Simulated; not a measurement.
# GeSrP2O8, PBE: a self-consistent calculation at fixed positions

Program: an electronic-structure code (development build), plane waves with its own PAW datasets. The cell is strained, with displaced atoms. It was generated, and needn't be a real material.

## Input

Lengths are in Å, energies in eV and positions fractional. Keys for the starting density, mixing and convergence are left out.

```yaml
crystal:
  lattice:
    - [3.844084, 2.587607, -0.147567]
    - [3.805549, -2.527821, 0.00164]
    - [0.642876, 0.219815, -7.578829]
  atoms:
    - { symbol: Ge, position: [0.975472, 0.025483, 0.029015] }
    - { symbol: Sr, position: [0.96903, 0.001242, 0.470972] }
    - { symbol: P, position: [0.379839, 0.324907, 0.810064] }
    - { symbol: P, position: [0.642412, 0.611781, 0.212164] }
    - { symbol: O, position: [0.25017, 0.264279, 0.961886] }
    - { symbol: O, position: [0.795728, 0.728561, 0.039213] }
    - { symbol: O, position: [0.264792, 0.380002, 0.60481] }
    - { symbol: O, position: [0.691248, 0.707838, 0.393097] }
    - { symbol: O, position: [0.737331, 0.225423, 0.787217] }
    - { symbol: O, position: [0.79886, 0.250736, 0.166511] }
    - { symbol: O, position: [0.283068, 0.771986, 0.186049] }
    - { symbol: O, position: [0.225412, 0.6926, 0.813205] }
kpoints:
  mp_grid: { grid: [4, 4, 3], shift: [0.0, 0.0, 0.5] }
magnetization:
  spin_polarized: false
scf:
  occupations: { method: fermi_dirac }
  lower_state_search: "off"
hamiltonian:
  pseudopotentials: { kind: paw }
  xc: pbe
basis:
  ecutwfc: 420
```

## Result

- Free energy: -13888.7586 eV per cell, -1157.3966 eV per atom (its zero depends on the PAW datasets)
- Energy extrapolated to zero smearing: -13888.7586 eV per cell
- Valence electrons: 82
- k-points at the start of the run: 26
- Spin: not polarised

Electrons near each atom are the smooth valence density's integral over a sphere (radii in Å: Ge 1.40, Sr 1.40, P 1.39, O 0.95). The spheres may overlap, only waves up to 11 Å⁻¹ are summed, and the values aren't ionic charges.

| Atom | Electrons |
|---|---|
| Ge 1 | 15.37 |
| Sr 2 | 8.03 |
| P 3 | 10.52 |
| P 4 | 9.22 |
| O 5 | 6.22 |
| O 6 | 5.92 |
| O 7 | 5.70 |
| O 8 | 5.86 |
| O 9 | 5.87 |
| O 10 | 6.34 |
| O 11 | 5.92 |
| O 12 | 5.87 |

Long-wave Fourier components of the smooth valence density, as its integral over the cell times exp(-iG·r), in electrons:

| h k l | d, Å | Re | Im |
|---|---|---|---|
| 0 0 1 | 7.556 | 17.5 | -3.17 |
| 1 0 0 | 4.261 | 13.6 | 2.35 |
| 0 1 0 | 4.222 | 7.25 | -1.15 |
| 1 0 1 | 3.891 | 19.0 | -2.60 |
| 1 1 0 | 3.805 | 17.2 | 3.65 |
| 0 0 2 | 3.778 | 8.89 | -3.28 |
| 0 1 1 | 3.701 | 17.6 | -8.06 |
| 0 1 -1 | 3.671 | -4.79 | 2.32 |
| 1 0 -1 | 3.555 | -3.53 | 2.67 |
| 1 1 1 | 3.548 | -6.55 | -2.92 |
| 1 1 -1 | 3.266 | 20.4 | 1.54 |
| 1 0 2 | 2.987 | 13.8 | -2.55 |
| 1 1 2 | 2.830 | -7.71 | -3.20 |
| 0 1 2 | 2.829 | 8.01 | -1.98 |

This state isn't known to be the ground state.
